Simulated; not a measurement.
# FeSnAg2S4, PBE: a self-consistent calculation at fixed positions

Program: an electronic-structure code (development build), plane waves with its own PAW datasets. The cell is strained, with displaced atoms. It was generated, and needn't be a real material.

## Input

Lengths are in Å, energies in eV and positions fractional. Keys for the starting density, mixing and convergence are left out.

```yaml
crystal:
  lattice:
    - [0.005773, 5.900179, 0.060755]
    - [5.824425, 0.005773, -0.06325]
    - [2.975484, 2.894973, -5.568579]
  atoms:
    - { symbol: Fe, position: [0.983885, 0.959819, 0.015634] }
    - { symbol: Sn, position: [0.481621, 0.505997, 0.006416] }
    - { symbol: Ag, position: [0.273969, 0.78956, 0.474051] }
    - { symbol: Ag, position: [0.732973, 0.220931, 0.54829] }
    - { symbol: S, position: [0.379006, 0.421164, 0.729582] }
    - { symbol: S, position: [0.623022, 0.119572, 0.26786] }
    - { symbol: S, position: [0.902214, 0.848022, 0.760496] }
    - { symbol: S, position: [0.12626, 0.558191, 0.289118] }
kpoints:
  mp_grid: { grid: [4, 4, 3], shift: [0.0, 0.0, 0.5] }
magnetization:
  spin_polarized: false
scf:
  occupations: { method: fermi_dirac }
  lower_state_search: "off"
hamiltonian:
  pseudopotentials: { kind: paw }
  xc: pbe
basis:
  ecutwfc: 420
```

## Result

- Free energy: -29292.6442 eV per cell, -3661.5805 eV per atom (its zero depends on the PAW datasets)
- Energy extrapolated to zero smearing: -29292.4387 eV per cell
- Valence electrons: 92
- k-points at the start of the run: 26
- Spin: not polarised

Electrons near each atom are the smooth valence density's integral over a sphere (radii in Å: Fe 1.40, Sn 1.40, Ag 1.40, S 1.32). The spheres may overlap, only waves up to 11 Å⁻¹ are summed, and the values aren't ionic charges.

| Atom | Electrons |
|---|---|
| Fe 1 | 15.05 |
| Sn 2 | 12.27 |
| Ag 3 | 18.28 |
| Ag 4 | 18.09 |
| S 5 | 5.32 |
| S 6 | 5.35 |
| S 7 | 5.35 |
| S 8 | 5.37 |

Long-wave Fourier components of the smooth valence density, as its integral over the cell times exp(-iG·r), in electrons:

| h k l | d, Å | Re | Im |
|---|---|---|---|
| 0 0 1 | 5.566 | -8.60 | 0.54 |
| 1 0 0 | 5.258 | -1.03 | -0.34 |
| 0 1 1 | 5.207 | 1.55 | 2.92 |
| 1 0 1 | 5.168 | 0.28 | 1.12 |
| 0 1 0 | 5.114 | 7.06 | 3.70 |
| 1 1 1 | 4.149 | -7.08 | 8.88 |
| 1 -1 0 | 4.139 | -7.24 | 0.66 |
| 1 -1 -1 | 3.370 | 46.8 | -9.09 |
| 1 1 2 | 3.328 | 45.5 | -15.5 |
| 1 1 0 | 3.325 | 44.9 | 15.3 |
| 1 -1 1 | 3.275 | 47.8 | 7.42 |
| 1 0 -1 | 3.171 | 12.3 | 1.73 |
| 0 1 2 | 3.160 | -2.59 | 2.85 |
| 1 0 2 | 3.112 | 11.5 | -1.30 |

This state isn't known to be the ground state.
